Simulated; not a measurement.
# MnNi, PBE: a self-consistent calculation at fixed positions

Program: an electronic-structure code (development build), plane waves with its own PAW datasets. The cell is a known structure type with other elements put in, at an estimated volume. It was generated, and needn't be a real material.

## Input

Lengths are in Å, energies in eV and positions fractional. Keys for the starting density, mixing and convergence are left out.

```yaml
crystal:
  lattice:
    - [2.89792043, 0.0, 0.0]
    - [0.0, 2.89792043, 0.0]
    - [0.0, 0.0, 2.89792043]
  atoms:
    - { symbol: Mn, position: [0.0, 0.0, 0.0], spin: 3.33, spin_axis: [0.46672, 0.16098, -0.86963] }
    - { symbol: Ni, position: [0.5, 0.5, 0.5], spin: 1.48, spin_axis: [0.44172, -0.54758, 0.71066] }
kpoints:
  mp_grid: { grid: [6, 6, 6], shift: [0.0, 0.0, 0.0] }
magnetization:
  noncollinear: true
  spin_orbit: false
scf:
  occupations: { method: fermi_dirac }
hamiltonian:
  pseudopotentials: { kind: paw }
  xc: pbe
basis:
  ecutwfc: 420
```

## Result

The moments were held by a constraint that the input above leaves out: spin_locking {"lock_directions": true}.

- Free energy: -9738.3857 eV per cell, -4869.1928 eV per atom (its zero depends on the PAW datasets)
- Energy extrapolated to zero smearing: -9738.3417 eV per cell
- Valence electrons: 33
- k-points at the start of the run: 20
- Spin: spinor wavefunctions
- Total spin moment of the cell: about (1.7, 0.6, -3.1) μB

Electrons near each atom are the smooth valence density's integral over a sphere (radii in Å: Mn 1.40, Ni 1.38). The spheres may overlap, only waves up to 11 Å⁻¹ are summed, and the values aren't ionic charges. The spin moments are the program's own, under a smooth weight round each atom that overlaps its neighbours', so an atom can show some of a neighbour's spin and they needn't add up to the total.

| Atom | Electrons | Spin moment (x, y, z), μB |
|---|---|---|
| Mn 1 | 14.50 | 1.52, 0.53, -2.83 |
| Ni 2 | 17.80 | 0.06, 0.02, -0.10 |

Long-wave Fourier components of the smooth valence density, as its integral over the cell times exp(-iG·r), in electrons:

| h k l | d, Å | Re | Im |
|---|---|---|---|
| 0 0 1 | 2.898 | -3.25 | 0.00 |
| 0 1 0 | 2.898 | -3.25 | 0.00 |
| 1 0 0 | 2.898 | -3.25 | 0.00 |
| 0 1 1 | 2.049 | 18.3 | 0.00 |
| 0 1 -1 | 2.049 | 18.3 | 0.00 |
| 1 0 1 | 2.049 | 18.3 | 0.00 |
| 1 0 -1 | 2.049 | 18.3 | 0.00 |
| 1 1 0 | 2.049 | 18.3 | 0.00 |
| 1 -1 0 | 2.049 | 18.3 | 0.00 |
| 1 1 1 | 1.673 | -2.70 | 0.00 |
| 1 1 -1 | 1.673 | -2.70 | 0.00 |
| 1 -1 1 | 1.673 | -2.70 | 0.00 |
| 1 -1 -1 | 1.673 | -2.70 | 0.00 |
| 0 0 2 | 1.449 | 12.4 | 0.00 |
